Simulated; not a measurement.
# U2Si2O8, PBE: a self-consistent calculation at fixed positions

Program: an electronic-structure code (development build), plane waves with its own PAW datasets. The cell matches entry 9000080 of the Crystallography Open Database, at 1.005 times its volume per atom.

## Input

Lengths are in Å, energies in eV and positions fractional. Keys for the starting density, mixing and convergence are left out.

```yaml
crystal:
  lattice:
    - [-3.50302, 3.50302, 3.136442]
    - [3.50302, -3.50302, 3.136442]
    - [3.50302, 3.50302, -3.136442]
  atoms:
    - { symbol: U, position: [0.0, 0.0, 0.0] }
    - { symbol: U, position: [0.75, 0.25, 0.5] }
    - { symbol: Si, position: [0.5, 0.5, 0.0] }
    - { symbol: Si, position: [0.25, 0.75, 0.5] }
    - { symbol: O, position: [0.527, 0.347, 0.18] }
    - { symbol: O, position: [0.097, 0.417, 0.32] }
    - { symbol: O, position: [0.167, 0.347, 0.82] }
    - { symbol: O, position: [0.097, 0.777, 0.68] }
    - { symbol: O, position: [0.223, 0.903, 0.32] }
    - { symbol: O, position: [0.653, 0.473, 0.82] }
    - { symbol: O, position: [0.583, 0.903, 0.68] }
    - { symbol: O, position: [0.653, 0.833, 0.18] }
kpoints:
  mp_grid: { grid: [4, 4, 4], shift: [0.5, 0.5, 0.5] }
magnetization:
  spin_polarized: false
scf:
  occupations: { method: fermi_dirac }
  lower_state_search: "off"
hamiltonian:
  pseudopotentials: { kind: paw }
  xc: pbe
basis:
  ecutwfc: 420
```

## Result

- Free energy: -34006.4351 eV per cell, -2833.8696 eV per atom (its zero depends on the PAW datasets)
- Energy extrapolated to zero smearing: -34006.0727 eV per cell
- Valence electrons: 84
- k-points at the start of the run: 11
- Spin: not polarised

Electrons near each atom are the smooth valence density's integral over a sphere (radii in Å: U 1.40, Si 1.40, O 0.95). The spheres may overlap, only waves up to 11 Å⁻¹ are summed, and the values aren't ionic charges.

| Atom | Electrons |
|---|---|
| U 1 | 10.80 |
| U 2 | 10.80 |
| Si 3 | 8.10 |
| Si 4 | 8.10 |
| O 5 | 5.87 |
| O 6 | 5.87 |
| O 7 | 5.87 |
| O 8 | 5.87 |
| O 9 | 5.87 |
| O 10 | 5.87 |
| O 11 | 5.87 |
| O 12 | 5.87 |

Long-wave Fourier components of the smooth valence density, as the integral over the cell of the density times exp(-iG·r), in electrons:

| h k l | d, Å | Re | Im |
|---|---|---|---|
| 1 0 -1 | 4.673 | 3.13 | -3.13 |
| 0 1 0 | 4.673 | 3.13 | -3.13 |
| 0 1 -1 | 4.673 | 3.13 | 3.13 |
| 1 0 0 | 4.673 | 3.13 | 3.13 |
| 1 -1 1 | 3.503 | 23.4 | 0.00 |
| 1 -1 -1 | 3.503 | 23.4 | 0.00 |
| 0 1 1 | 2.803 | -2.36 | -2.36 |
| 0 1 -2 | 2.803 | -2.36 | 2.36 |
| 1 0 1 | 2.803 | -2.36 | 2.36 |
| 1 0 -2 | 2.803 | -2.36 | -2.36 |
| 1 -2 0 | 2.803 | -2.36 | 2.36 |
| 1 -2 1 | 2.803 | -2.36 | -2.36 |
| 2 -1 0 | 2.803 | -2.36 | 2.36 |
| 2 -1 -1 | 2.803 | -2.36 | -2.36 |

This state isn't known to be the ground state.
